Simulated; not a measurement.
# Si2Zr2Te2O2S2La2Cu2, r2SCAN: a self-consistent calculation at fixed positions

Program: an electronic-structure code (development build), plane waves with its own PAW datasets. The cell is a stack of two films. It was generated, and needn't be a real material.

## Input

Lengths are in Å, energies in eV and positions fractional. Keys for the starting density, mixing and convergence are left out.

```yaml
crystal:
  lattice:
    - [3.918376, -0.013593, -0.007648]
    - [0.013593, -3.904586, 0.022792]
    - [-0.037606, -0.112066, 19.352598]
  atoms:
    - { symbol: Si, position: [0.202576, 0.276947, 0.22377] }
    - { symbol: Si, position: [0.705037, 0.77632, 0.245361] }
    - { symbol: Zr, position: [0.715702, 0.311709, 0.331218] }
    - { symbol: Zr, position: [0.193619, 0.739733, 0.13151] }
    - { symbol: Te, position: [0.653409, 0.255633, 0.065821] }
    - { symbol: Te, position: [0.194103, 0.80417, 0.395631] }
    - { symbol: O, position: [0.830591, 0.754985, 0.863029] }
    - { symbol: O, position: [0.258726, 0.400933, 0.851355] }
    - { symbol: S, position: [0.305986, 0.739249, 0.696995] }
    - { symbol: S, position: [0.851046, 0.330825, 0.53261] }
    - { symbol: La, position: [0.349095, 0.743331, 0.931657] }
    - { symbol: La, position: [0.758518, 0.228835, 0.783588] }
    - { symbol: Cu, position: [0.848916, 0.813178, 0.625024] }
    - { symbol: Cu, position: [0.316125, 0.258992, 0.615328] }
kpoints:
  mp_grid: { grid: [5, 5, 1], shift: [0.5, 0.5, 0.0] }
magnetization:
  spin_polarized: false
scf:
  occupations: { method: fermi_dirac }
  lower_state_search: "off"
hamiltonian:
  pseudopotentials: { kind: paw }
  xc: r2scan
basis:
  ecutwfc: 500
```

## Result

- Free energy: -52410.5549 eV per cell, -3743.6111 eV per atom (its zero depends on the PAW datasets)
- Energy extrapolated to zero smearing: -52410.4602 eV per cell
- Valence electrons: 148
- k-points at the start of the run: 13
- Spin: not polarised

Electrons near each atom are the smooth valence density's integral over a sphere (radii in Å: Si 1.40, Zr 1.40, Te 1.40, O 0.95, S 1.32, La 1.40, Cu 1.40). The spheres may overlap, only waves up to 11 Å⁻¹ are summed, and the values aren't ionic charges.

| Atom | Electrons |
|---|---|
| Si 1 | 3.42 |
| Si 2 | 3.44 |
| Zr 3 | 10.09 |
| Zr 4 | 10.06 |
| Te 5 | 14.27 |
| Te 6 | 14.14 |
| O 7 | 5.72 |
| O 8 | 5.74 |
| S 9 | 5.45 |
| S 10 | 5.12 |
| La 11 | 8.39 |
| La 12 | 8.16 |
| Cu 13 | 18.46 |
| Cu 14 | 18.40 |

Long-wave Fourier components of the smooth valence density, as its integral over the cell times exp(-iG·r), in electrons:

| h k l | d, Å | Re | Im |
|---|---|---|---|
| 0 0 1 | 19.352 | -10.9 | 14.2 |
| 0 0 2 | 9.676 | -1.70 | -19.1 |
| 0 0 3 | 6.450 | 20.0 | 7.62 |
| 0 0 4 | 4.838 | -55.8 | -17.1 |
| 1 0 0 | 3.918 | 1.29 | -2.83 |
| 0 1 0 | 3.904 | -0.27 | 1.47 |
| 0 0 5 | 3.870 | 18.4 | -17.2 |
| 1 0 -1 | 3.843 | -10.2 | 3.50 |
| 1 0 1 | 3.837 | -12.6 | 7.06 |
| 0 1 1 | 3.836 | -6.33 | -0.36 |
| 0 1 -1 | 3.819 | -7.10 | -2.97 |
| 1 0 -2 | 3.637 | -5.86 | -4.46 |
| 0 1 2 | 3.635 | -8.80 | -7.01 |
| 1 0 2 | 3.627 | -0.71 | -1.88 |

This state isn't known to be the ground state.
